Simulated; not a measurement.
# OPC3NSH8, r2SCAN: a self-consistent calculation at fixed positions

Program: an electronic-structure code (development build), plane waves with its own PAW datasets. The system is an isolated atom, molecule or cluster in a periodic box.

## Input

Lengths are in Å, energies in eV and positions fractional. Keys for the starting density, mixing and convergence are left out.

```yaml
crystal:
  lattice:
    - [15.407738, 0.0, 0.0]
    - [0.0, 14.50672, 0.0]
    - [0.0, 0.0, 16.210532]
  atoms:
    - { symbol: O, position: [0.411861589, 0.592751327, 0.569646057] }
    - { symbol: P, position: [0.412737065, 0.475501127, 0.553911224] }
    - { symbol: C, position: [0.51889354, 0.450289617, 0.598952002] }
    - { symbol: C, position: [0.446770389, 0.477163709, 0.448355403] }
    - { symbol: C, position: [0.425041466, 0.568615603, 0.403684388] }
    - { symbol: "N", position: [0.583317043, 0.496015111, 0.552779052] }
    - { symbol: S, position: [0.564529098, 0.466273481, 0.448036343] }
    - { symbol: H, position: [0.434754766, 0.600780128, 0.629532259] }
    - { symbol: H, position: [0.527787724, 0.377772703, 0.599742211] }
    - { symbol: H, position: [0.51646013, 0.479557681, 0.661933188] }
    - { symbol: H, position: [0.421832602, 0.420819614, 0.415397988] }
    - { symbol: H, position: [0.355681194, 0.57996606, 0.411896758] }
    - { symbol: H, position: [0.436540302, 0.559544919, 0.338066812] }
    - { symbol: H, position: [0.459237692, 0.622227297, 0.427193164] }
    - { symbol: H, position: [0.644318806, 0.466221029, 0.564023489] }
kpoints:
  mp_grid: { grid: [1, 1, 1], shift: [0.0, 0.0, 0.0] }
magnetization:
  spin_polarized: false
scf:
  occupations: { method: fermi_dirac }
  lower_state_search: "off"
hamiltonian:
  pseudopotentials: { kind: paw }
  xc: r2scan
basis:
  ecutwfc: 500
```

## Result

- Free energy: -3500.0725 eV per cell, -233.3382 eV per atom (its zero depends on the PAW datasets)
- Energy extrapolated to zero smearing: -3500.0725 eV per cell
- Valence electrons: 42
- k-points at the start of the run: 1
- Spin: not polarised

Electrons near each atom are the smooth valence density's integral over a sphere (radii in Å: O 0.95, P 1.39, C 1.06, N 1.02, S 1.32, H 0.66). The spheres may overlap, only waves up to 11 Å⁻¹ are summed, and the values aren't ionic charges.

| Atom | Electrons |
|---|---|
| O 1 | 5.85 |
| P 2 | 5.70 |
| C 3 | 4.80 |
| C 4 | 4.54 |
| C 5 | 4.71 |
| N 6 | 5.40 |
| S 7 | 5.74 |
| H 8 | 0.88 |
| H 9 | 0.92 |
| H 10 | 0.86 |
| H 11 | 0.93 |
| H 12 | 0.89 |
| H 13 | 0.89 |
| H 14 | 0.98 |
| H 15 | 0.91 |

Long-wave Fourier components of the smooth valence density, as its integral over the cell times exp(-iG·r), in electrons:

| h k l | d, Å | Re | Im |
|---|---|---|---|
| 0 0 1 | 16.210 | -36.3 | 2.80 |
| 1 0 0 | 15.408 | -36.6 | -4.69 |
| 0 1 0 | 14.507 | -38.1 | 1.75 |
| 1 0 1 | 11.168 | 30.8 | 1.31 |
| 1 0 -1 | 11.168 | 32.3 | 6.28 |
| 0 1 1 | 10.810 | 33.7 | -3.81 |
| 0 1 -1 | 10.810 | 32.2 | 1.12 |
| 1 1 0 | 10.562 | 36.6 | 2.48 |
| 1 -1 0 | 10.562 | 29.7 | 4.91 |
| 1 1 1 | 8.849 | -31.4 | 0.32 |
| 1 1 -1 | 8.849 | -31.6 | -4.38 |
| 1 -1 1 | 8.849 | -24.2 | -1.84 |
| 1 -1 -1 | 8.849 | -27.2 | -5.89 |
| 0 0 2 | 8.105 | 22.2 | -4.62 |

This state isn't known to be the ground state.
